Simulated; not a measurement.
# Hg2Cr4Cl8, r2SCAN: a self-consistent calculation at fixed positions

Program: an electronic-structure code (development build), plane waves with its own PAW datasets. The cell is a known structure type with other elements put in, then strained and with its atoms displaced. It was generated, and needn't be a real material.

## Input

Lengths are in Å, energies in eV and positions fractional. Keys for the starting density, mixing and convergence are left out.

```yaml
crystal:
  lattice:
    - [-0.066232, 5.539268, 5.521981]
    - [5.423821, 0.035053, 5.420696]
    - [5.470791, 5.484953, -0.011916]
  atoms:
    - { symbol: Hg, position: [0.005826, 0.997081, 0.002617] }
    - { symbol: Hg, position: [0.216987, 0.242571, 0.251219] }
    - { symbol: Cr, position: [0.603185, 0.645639, 0.622849] }
    - { symbol: Cr, position: [0.127252, 0.609837, 0.622683] }
    - { symbol: Cr, position: [0.621677, 0.629848, 0.114497] }
    - { symbol: Cr, position: [0.631176, 0.098096, 0.633763] }
    - { symbol: Cl, position: [0.421685, 0.367952, 0.36483] }
    - { symbol: Cl, position: [0.412514, 0.846752, 0.859438] }
    - { symbol: Cl, position: [0.375097, 0.37464, 0.856288] }
    - { symbol: Cl, position: [0.889364, 0.399686, 0.857297] }
    - { symbol: Cl, position: [0.854296, 0.391027, 0.396358] }
    - { symbol: Cl, position: [0.868699, 0.878155, 0.847348] }
    - { symbol: Cl, position: [0.388683, 0.83406, 0.348662] }
    - { symbol: Cl, position: [0.858896, 0.847653, 0.447256] }
kpoints:
  mp_grid: { grid: [3, 3, 3], shift: [0.5, 0.0, 0.5] }
magnetization:
  spin_polarized: false
scf:
  occupations: { method: fermi_dirac }
  lower_state_search: "off"
hamiltonian:
  pseudopotentials: { kind: paw }
  xc: r2scan
basis:
  ecutwfc: 500
```

## Result

- Free energy: -49853.2357 eV per cell, -3560.9454 eV per atom (its zero depends on the PAW datasets)
- Energy extrapolated to zero smearing: -49852.7593 eV per cell
- Valence electrons: 152
- k-points at the start of the run: 14
- Spin: not polarised

Electrons near each atom are the smooth valence density's integral over a sphere (radii in Å: Hg 1.40, Cr 1.40, Cl 1.28). The spheres may overlap, only waves up to 11 Å⁻¹ are summed, and the values aren't ionic charges.

| Atom | Electrons |
|---|---|
| Hg 1 | 18.63 |
| Hg 2 | 18.66 |
| Cr 3 | 12.86 |
| Cr 4 | 12.88 |
| Cr 5 | 12.89 |
| Cr 6 | 12.92 |
| Cl 7 | 6.21 |
| Cl 8 | 6.28 |
| Cl 9 | 6.24 |
| Cl 10 | 6.26 |
| Cl 11 | 6.28 |
| Cl 12 | 6.25 |
| Cl 13 | 6.26 |
| Cl 14 | 6.28 |

Long-wave Fourier components of the smooth valence density, as its integral over the cell times exp(-iG·r), in electrons:

| h k l | d, Å | Re | Im |
|---|---|---|---|
| 1 0 0 | 6.418 | -0.45 | 2.03 |
| 0 0 1 | 6.334 | -2.39 | 4.44 |
| 1 1 1 | 6.315 | -6.32 | -7.29 |
| 0 1 0 | 6.262 | -0.56 | 5.53 |
| 1 0 1 | 5.494 | -2.61 | -3.97 |
| 0 1 1 | 5.479 | -2.35 | -0.26 |
| 1 1 0 | 5.476 | -2.82 | -4.78 |
| 1 0 -1 | 3.914 | 30.1 | -0.80 |
| 2 1 1 | 3.910 | 28.9 | 6.27 |
| 1 -1 0 | 3.886 | 30.0 | 8.84 |
| 1 1 2 | 3.873 | 29.9 | 4.64 |
| 0 1 -1 | 3.847 | 30.8 | -2.50 |
| 1 2 1 | 3.834 | 30.0 | 4.06 |
| 2 1 0 | 3.338 | 17.8 | 24.1 |

This state isn't known to be the ground state.
